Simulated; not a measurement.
# Ba2PdO3, a composed functional: a self-consistent calculation at fixed positions

Program: an electronic-structure code (development build), plane waves with its own PAW datasets. The cell is strained, with displaced atoms. It was generated, and needn't be a real material.

## Input

Lengths are in Å, energies in eV and positions fractional. Keys for the starting density, mixing and convergence are left out.

```yaml
crystal:
  lattice:
    - [-0.003067, 0.062231, 3.825522]
    - [0.004217, -4.01602, -0.066186]
    - [6.623823, 1.970003, -1.884998]
  atoms:
    - { symbol: Ba, position: [0.390996, 0.404526, 0.721016] }
    - { symbol: Ba, position: [0.681503, 0.682298, 0.310594] }
    - { symbol: Pd, position: [0.036441, 0.033007, 0.005468], spin: 1.0 }
    - { symbol: O, position: [0.986985, 0.476994, 0.986285] }
    - { symbol: O, position: [0.132613, 0.084574, 0.291059] }
    - { symbol: O, position: [0.825125, 0.868936, 0.696445] }
kpoints:
  mp_grid: { grid: [3, 3, 2], shift: [0, 0, 0] }
magnetization:
  spin_polarized: true
scf:
  occupations: { method: fermi_dirac }
hamiltonian:
  pseudopotentials: { kind: paw }
  xc: { exchange: pbe, correlation: pbe, exx: { coeff: 0.309 } }
basis:
  ecutwfc: 420
```

## Result

The hybrid ran on the mesh above. Its free energy and density were then corrected to a 5×5×3 mesh, by adding the change that a PBE run showed between the two meshes.

- Free energy: -20589.0938 eV per cell, -3431.5156 eV per atom (its zero depends on the PAW datasets)
- Valence electrons: 56
- k-points at the start of the run: 10
- Spin: collinear, with every site's spin moment under 0.01 μB

Electrons near each atom are the smooth valence density's integral over a sphere (radii in Å: Ba 1.40, Pd 1.40, O 0.95). The spheres may overlap, only waves up to 11 Å⁻¹ are summed, and the values aren't ionic charges.

| Atom | Electrons |
|---|---|
| Ba 1 | 7.45 |
| Ba 2 | 7.46 |
| Pd 3 | 17.87 |
| O 4 | 5.79 |
| O 5 | 5.73 |
| O 6 | 5.69 |

Long-wave Fourier components of the smooth valence density, as its integral over the cell times exp(-iG·r), in electrons:

| h k l | d, Å | Re | Im |
|---|---|---|---|
| 0 0 1 | 6.624 | 14.3 | 0.26 |
| 0 1 0 | 3.844 | 9.96 | -0.63 |
| 0 1 -1 | 3.840 | 6.52 | -1.27 |
| 1 0 -1 | 3.675 | 18.7 | -1.29 |
| 1 0 0 | 3.672 | 18.0 | -0.51 |
| 0 0 2 | 3.312 | 2.22 | 0.68 |
| 0 1 1 | 2.974 | 5.11 | -7.44 |
| 0 1 -2 | 2.967 | 4.27 | -2.56 |
| 1 0 -2 | 2.893 | 13.1 | -2.81 |
| 1 0 1 | 2.889 | 12.4 | -5.52 |
| 1 -1 0 | 2.815 | 21.1 | 0.17 |
| 1 1 -1 | 2.725 | 18.9 | -4.96 |
| 1 -1 -1 | 2.593 | 4.77 | 0.54 |
| 1 -1 1 | 2.589 | -0.16 | -0.75 |

This state isn't known to be the ground state.
